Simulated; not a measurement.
# Si2Ni2Ho, PBE: a self-consistent calculation at fixed positions

Program: an electronic-structure code (development build), plane waves with its own PAW datasets. The cell is a known structure type with other elements put in, at an estimated volume. It was generated, and needn't be a real material.

## Input

Lengths are in Å, energies in eV and positions fractional. Keys for the starting density, mixing and convergence are left out.

```yaml
crystal:
  lattice:
    - [0.0, 3.97025913, 0.0]
    - [3.97025913, 0.0, 0.0]
    - [1.98513007, 1.98513007, -4.82683969]
  atoms:
    - { symbol: Si, position: [0.375, 0.375, 0.25] }
    - { symbol: Si, position: [0.625, 0.625, 0.75] }
    - { symbol: Ni, position: [0.75, 0.25, 0.5], spin: 2.0 }
    - { symbol: Ni, position: [0.25, 0.75, 0.5], spin: 2.0 }
    - { symbol: Ho, position: [0.0, 0.0, 0.0], spin: 4.0 }
kpoints:
  mp_grid: { grid: [5, 5, 4], shift: [0.5, 0.5, 0.5] }
magnetization:
  spin_polarized: true
scf:
  occupations: { method: fermi_dirac }
hamiltonian:
  pseudopotentials: { kind: paw }
  xc: pbe
basis:
  ecutwfc: 420
```

## Result

- Free energy: -24274.4258 eV per cell, -4854.8852 eV per atom (its zero depends on the PAW datasets)
- Energy extrapolated to zero smearing: -24274.3410 eV per cell
- Valence electrons: 65
- k-points at the start of the run: 30
- Spin: collinear
- Total spin moment of the cell: about 3.8 μB

Electrons near each atom are the smooth valence density's integral over a sphere (radii in Å: Si 1.40, Ni 1.38, Ho 1.40). The spheres may overlap, only waves up to 11 Å⁻¹ are summed, and the values aren't ionic charges. The spin moments are the program's own, from other spheres that don't overlap.

| Atom | Electrons | Spin moment, μB |
|---|---|---|
| Si 1 | 3.72 | 0.00 |
| Si 2 | 3.72 | 0.00 |
| Ni 3 | 17.93 | 0.03 |
| Ni 4 | 17.93 | 0.03 |
| Ho 5 | 18.90 | 3.69 |

Long-wave Fourier components of the smooth valence density, as its integral over the cell times exp(-iG·r), in electrons:

| h k l | d, Å | Re | Im |
|---|---|---|---|
| 0 0 1 | 4.827 | -14.8 | 0.00 |
| 0 1 0 | 3.672 | 12.8 | 0.00 |
| 0 1 1 | 3.672 | 12.8 | 0.00 |
| 1 0 0 | 3.672 | 12.8 | 0.00 |
| 1 0 1 | 3.672 | 12.8 | 0.00 |
| 1 1 1 | 2.807 | -11.8 | 0.00 |
| 1 -1 0 | 2.807 | -11.8 | 0.00 |
| 0 1 2 | 2.500 | 12.5 | 0.00 |
| 0 1 -1 | 2.500 | 12.5 | 0.00 |
| 1 0 2 | 2.500 | 12.5 | 0.00 |
| 1 0 -1 | 2.500 | 12.5 | 0.00 |
| 1 1 2 | 2.427 | 35.5 | 0.00 |
| 1 1 0 | 2.427 | 35.5 | 0.00 |
| 1 -1 1 | 2.427 | 35.5 | 0.00 |

This state isn't known to be the ground state. An open f shell has many self-consistent states, and a run often ends in a higher one.
